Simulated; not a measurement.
# Y2As2N8, r2SCAN: a self-consistent calculation at fixed positions

Program: an electronic-structure code (development build), plane waves with its own PAW datasets. The cell is a known structure type with other elements put in, at an estimated volume. It was generated, and needn't be a real material.

## Input

Lengths are in Å, energies in eV and positions fractional. Keys for the starting density, mixing and convergence are left out.

```yaml
crystal:
  lattice:
    - [-3.528196, 3.528196, 3.210198]
    - [3.528196, -3.528196, 3.210198]
    - [3.528196, 3.528196, -3.210198]
  atoms:
    - { symbol: "Y", position: [0.0, 0.0, 0.0] }
    - { symbol: "Y", position: [0.75, 0.25, 0.5] }
    - { symbol: As, position: [0.5, 0.5, 0.0] }
    - { symbol: As, position: [0.25, 0.75, 0.5] }
    - { symbol: "N", position: [0.477, 0.301, 0.176] }
    - { symbol: "N", position: [0.051, 0.375, 0.324] }
    - { symbol: "N", position: [0.125, 0.301, 0.824] }
    - { symbol: "N", position: [0.051, 0.727, 0.676] }
    - { symbol: "N", position: [0.273, 0.949, 0.324] }
    - { symbol: "N", position: [0.699, 0.523, 0.824] }
    - { symbol: "N", position: [0.625, 0.949, 0.676] }
    - { symbol: "N", position: [0.699, 0.875, 0.176] }
kpoints:
  mp_grid: { grid: [4, 4, 4], shift: [0.0, 0.0, 0.0] }
magnetization:
  spin_polarized: false
scf:
  occupations: { method: fermi_dirac }
  lower_state_search: "off"
hamiltonian:
  pseudopotentials: { kind: paw }
  xc: r2scan
basis:
  ecutwfc: 500
```

## Result

- Free energy: -20517.0512 eV per cell, -1709.7543 eV per atom (its zero depends on the PAW datasets)
- Energy extrapolated to zero smearing: -20516.8282 eV per cell
- Valence electrons: 92
- k-points at the start of the run: 13
- Spin: not polarised

Electrons near each atom are the smooth valence density's integral over a sphere (radii in Å: Y 1.40, As 1.40, N 1.02). The spheres may overlap, only waves up to 11 Å⁻¹ are summed, and the values aren't ionic charges.

| Atom | Electrons |
|---|---|
| Y 1 | 9.26 |
| Y 2 | 9.26 |
| As 3 | 15.83 |
| As 4 | 15.83 |
| N 5 | 4.81 |
| N 6 | 4.81 |
| N 7 | 4.81 |
| N 8 | 4.81 |
| N 9 | 4.81 |
| N 10 | 4.81 |
| N 11 | 4.81 |
| N 12 | 4.81 |

Long-wave Fourier components of the smooth valence density, as its integral over the cell times exp(-iG·r), in electrons:

| h k l | d, Å | Re | Im |
|---|---|---|---|
| 0 1 0 | 4.749 | -3.85 | 3.85 |
| 0 1 -1 | 4.749 | -3.85 | -3.85 |
| 1 0 0 | 4.749 | -3.85 | -3.85 |
| 1 0 -1 | 4.749 | -3.85 | 3.85 |
| 1 -1 1 | 3.528 | 40.1 | 0.00 |
| 1 -1 -1 | 3.528 | 40.1 | 0.00 |
| 0 1 1 | 2.832 | -10.7 | -10.7 |
| 0 1 -2 | 2.832 | -10.7 | 10.7 |
| 1 0 1 | 2.832 | -10.7 | 10.7 |
| 1 0 -2 | 2.832 | -10.7 | -10.7 |
| 1 -2 0 | 2.832 | -10.7 | 10.7 |
| 1 -2 1 | 2.832 | -10.7 | -10.7 |
| 2 -1 0 | 2.832 | -10.7 | 10.7 |
| 2 -1 -1 | 2.832 | -10.7 | -10.7 |

This state isn't known to be the ground state.
